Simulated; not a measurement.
# Ti2Ge2Sm2, PBE: a self-consistent calculation at fixed positions

Program: an electronic-structure code (development build), plane waves with its own PAW datasets. The cell is strained, with displaced atoms. It was generated, and needn't be a real material.

## Input

Lengths are in Å, energies in eV and positions fractional. Keys for the starting density, mixing and convergence are left out.

```yaml
crystal:
  lattice:
    - [0.011461, 4.191774, -0.018178]
    - [4.190182, 0.011461, 0.00808]
    - [2.085467, 2.13616, -7.846888]
  atoms:
    - { symbol: Ti, position: [0.469535, 0.008734, 0.020861] }
    - { symbol: Ti, position: [0.036726, 0.527146, 0.98818] }
    - { symbol: Ge, position: [0.087258, 0.172759, 0.731346] }
    - { symbol: Ge, position: [0.930017, 0.874046, 0.251549] }
    - { symbol: Sm, position: [0.275036, 0.293185, 0.381814] }
    - { symbol: Sm, position: [0.683189, 0.657358, 0.651946] }
kpoints:
  mp_grid: { grid: [5, 5, 3], shift: [0.5, 0.0, 0.0] }
magnetization:
  spin_polarized: true
scf:
  occupations: { method: fermi_dirac }
hamiltonian:
  pseudopotentials: { kind: paw }
  xc: pbe
basis:
  ecutwfc: 420
```

## Result

- Free energy: -30080.5361 eV per cell, -5013.4227 eV per atom (its zero depends on the PAW datasets)
- Energy extrapolated to zero smearing: -30080.2638 eV per cell
- Valence electrons: 84
- k-points at the start of the run: 38
- Spin: collinear
- Total spin moment of the cell: about 13.9 μB

Electrons near each atom are the smooth valence density's integral over a sphere (radii in Å: Ti 1.40, Ge 1.40, Sm 1.40). The spheres may overlap, only waves up to 11 Å⁻¹ are summed, and the values aren't ionic charges. The spin moments are the program's own, from other spheres that don't overlap.

| Atom | Electrons | Spin moment, μB |
|---|---|---|
| Ti 1 | 10.73 | 0.64 |
| Ti 2 | 10.65 | 0.84 |
| Ge 3 | 13.13 | -0.07 |
| Ge 4 | 13.10 | -0.06 |
| Sm 5 | 13.80 | 5.53 |
| Sm 6 | 13.83 | 5.50 |

Long-wave Fourier components of the smooth valence density, as its integral over the cell times exp(-iG·r), in electrons:

| h k l | d, Å | Re | Im |
|---|---|---|---|
| 0 0 1 | 7.842 | 1.36 | 1.31 |
| 1 0 1 | 4.058 | -2.57 | -2.25 |
| 0 1 0 | 4.052 | 4.17 | -2.37 |
| 0 1 1 | 4.044 | 8.03 | -2.85 |
| 1 0 0 | 4.041 | 13.5 | -5.68 |
| 0 0 2 | 3.921 | -7.65 | -2.81 |
| 1 0 2 | 3.284 | -0.56 | -2.66 |
| 0 1 -1 | 3.276 | 0.71 | 10.6 |
| 0 1 2 | 3.263 | 3.49 | -2.70 |
| 1 0 -1 | 3.256 | 5.89 | 0.36 |
| 1 1 1 | 2.972 | 21.6 | 2.50 |
| 1 -1 0 | 2.955 | 20.3 | -0.12 |
| 1 1 2 | 2.782 | -27.1 | 2.35 |
| 1 1 0 | 2.776 | -22.1 | -2.25 |

This state isn't known to be the ground state. An open f shell has many self-consistent states, and a run often ends in a higher one.
